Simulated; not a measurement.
# Li2Mn4O8, r2SCAN: a self-consistent calculation at fixed positions

Program: an electronic-structure code (development build), plane waves with its own PAW datasets. The cell matches entry 4001896 of the Crystallography Open Database, at 1.046 times its volume per atom.

## Input

Lengths are in Å, energies in eV and positions fractional. Keys for the starting density, mixing and convergence are left out.

```yaml
crystal:
  lattice:
    - [0.0, 4.18658027, 4.18658027]
    - [4.18658027, 0.0, 4.18658027]
    - [4.18658027, 4.18658027, 0.0]
  atoms:
    - { symbol: Li, position: [0.125, 0.125, 0.125] }
    - { symbol: Li, position: [0.875, 0.875, 0.875] }
    - { symbol: Mn, position: [0.5, 0.5, 0.5] }
    - { symbol: Mn, position: [0.0, 0.5, 0.5] }
    - { symbol: Mn, position: [0.5, 0.5, 0.0] }
    - { symbol: Mn, position: [0.5, 0.0, 0.5] }
    - { symbol: O, position: [0.2632, 0.2632, 0.2632] }
    - { symbol: O, position: [0.2896, 0.7368, 0.7368] }
    - { symbol: O, position: [0.2632, 0.2632, 0.7104] }
    - { symbol: O, position: [0.7368, 0.2896, 0.7368] }
    - { symbol: O, position: [0.7104, 0.2632, 0.2632] }
    - { symbol: O, position: [0.7368, 0.7368, 0.7368] }
    - { symbol: O, position: [0.2632, 0.7104, 0.2632] }
    - { symbol: O, position: [0.7368, 0.7368, 0.2896] }
kpoints:
  mp_grid: { grid: [4, 4, 4], shift: [0.0, 0.0, 0.0] }
magnetization:
  spin_polarized: false
scf:
  occupations: { method: fermi_dirac }
  lower_state_search: "off"
hamiltonian:
  pseudopotentials: { kind: paw }
  xc: r2scan
total_charge: -2
basis:
  ecutwfc: 500
```

## Result

- Free energy: -20558.8379 eV per cell, -1468.4884 eV per atom (its zero depends on the PAW datasets)
- Energy extrapolated to zero smearing: -20558.4176 eV per cell
- Valence electrons: 116
- k-points at the start of the run: 8
- Spin: not polarised

Electrons near each atom are the smooth valence density's integral over a sphere (radii in Å: Li 1.40, Mn 1.40, O 0.95). The spheres may overlap, only waves up to 11 Å⁻¹ are summed, and the values aren't ionic charges.

| Atom | Electrons |
|---|---|
| Li 1 | 3.41 |
| Li 2 | 3.41 |
| Mn 3 | 15.36 |
| Mn 4 | 15.36 |
| Mn 5 | 15.36 |
| Mn 6 | 15.36 |
| O 7 | 5.76 |
| O 8 | 5.76 |
| O 9 | 5.76 |
| O 10 | 5.76 |
| O 11 | 5.76 |
| O 12 | 5.76 |
| O 13 | 5.76 |
| O 14 | 5.76 |

Long-wave Fourier components of the smooth valence density, as its integral over the cell times exp(-iG·r), in electrons:

| h k l | d, Å | Re | Im |
|---|---|---|---|
| 0 0 1 | 4.834 | -27.4 | 0.00 |
| 0 1 0 | 4.834 | -27.4 | 0.00 |
| 1 0 0 | 4.834 | -27.4 | 0.00 |
| 1 1 1 | 4.834 | 27.4 | 0.00 |
| 0 1 -1 | 2.960 | 4.66 | 0.00 |
| 1 0 -1 | 2.960 | 4.66 | 0.00 |
| 1 1 2 | 2.960 | -4.66 | 0.00 |
| 1 2 1 | 2.960 | -4.66 | 0.00 |
| 1 -1 0 | 2.960 | 4.66 | 0.00 |
| 2 1 1 | 2.960 | -4.66 | 0.00 |
| 1 1 -1 | 2.525 | 19.5 | 0.00 |
| 1 2 0 | 2.525 | -19.5 | 0.00 |
| 1 2 2 | 2.525 | -19.5 | 0.00 |
| 2 1 0 | 2.525 | -19.5 | 0.00 |

This state isn't known to be the ground state.
